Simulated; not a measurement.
# Mn2I, HSE06: a self-consistent calculation at fixed positions

Program: an electronic-structure code (development build), plane waves with its own PAW datasets. The cell is a known structure type with other elements put in, at an estimated volume. It was generated, and needn't be a real material.

## Input

Lengths are in Å, energies in eV and positions fractional. Keys for the starting density, mixing and convergence are left out.

```yaml
crystal:
  lattice:
    - [0.0, 3.143163, 0.0]
    - [3.143163, 0.0, 0.0]
    - [1.571582, 1.571582, -7.361474]
  atoms:
    - { symbol: Mn, position: [0.324, 0.324, 0.352] }
    - { symbol: Mn, position: [0.676, 0.676, 0.648] }
    - { symbol: I, position: [0.0, 0.0, 0.0] }
kpoints:
  mp_grid: { grid: [4, 4, 2], shift: [0, 0, 0] }
magnetization:
  spin_polarized: false
scf:
  occupations: { method: cold, width: 0.0427 }
hamiltonian:
  pseudopotentials: { kind: paw }
  xc: hse06
basis:
  ecutwfc: 420
```

## Result

The hybrid ran on the mesh above. Its free energy and density were then corrected to a 6×6×3 mesh, by adding the change that a PBE run showed between the two meshes.

- Free energy: -15303.1629 eV per cell, -5101.0543 eV per atom (its zero depends on the PAW datasets)
- Valence electrons: 47
- k-points at the start of the run: 14
- Spin: not polarised

Electrons near each atom are the smooth valence density's integral over a sphere (radii in Å: Mn 1.40, I 1.40). The spheres may overlap, only waves up to 11 Å⁻¹ are summed, and the values aren't ionic charges.

| Atom | Electrons |
|---|---|
| Mn 1 | 13.84 |
| Mn 2 | 13.84 |
| I 3 | 15.07 |

Long-wave Fourier components of the smooth valence density, as its integral over the cell times exp(-iG·r), in electrons:

| h k l | d, Å | Re | Im |
|---|---|---|---|
| 0 0 1 | 7.362 | -1.37 | 0.00 |
| 0 0 2 | 3.681 | 5.38 | 0.00 |
| 0 1 0 | 3.074 | 0.94 | 0.00 |
| 0 1 1 | 3.074 | 0.89 | 0.00 |
| 1 0 0 | 3.074 | 0.94 | 0.00 |
| 1 0 1 | 3.074 | 0.89 | 0.00 |
| 0 1 2 | 2.647 | 27.8 | 0.00 |
| 0 1 -1 | 2.647 | 27.8 | 0.00 |
| 1 0 2 | 2.647 | 27.8 | 0.00 |
| 1 0 -1 | 2.647 | 27.8 | 0.00 |
| 0 0 3 | 2.454 | 25.3 | 0.00 |
| 1 1 1 | 2.223 | 24.2 | 0.00 |
| 1 -1 0 | 2.223 | 23.9 | 0.00 |
| 0 1 3 | 2.149 | -4.78 | 0.00 |

This state isn't known to be the ground state.
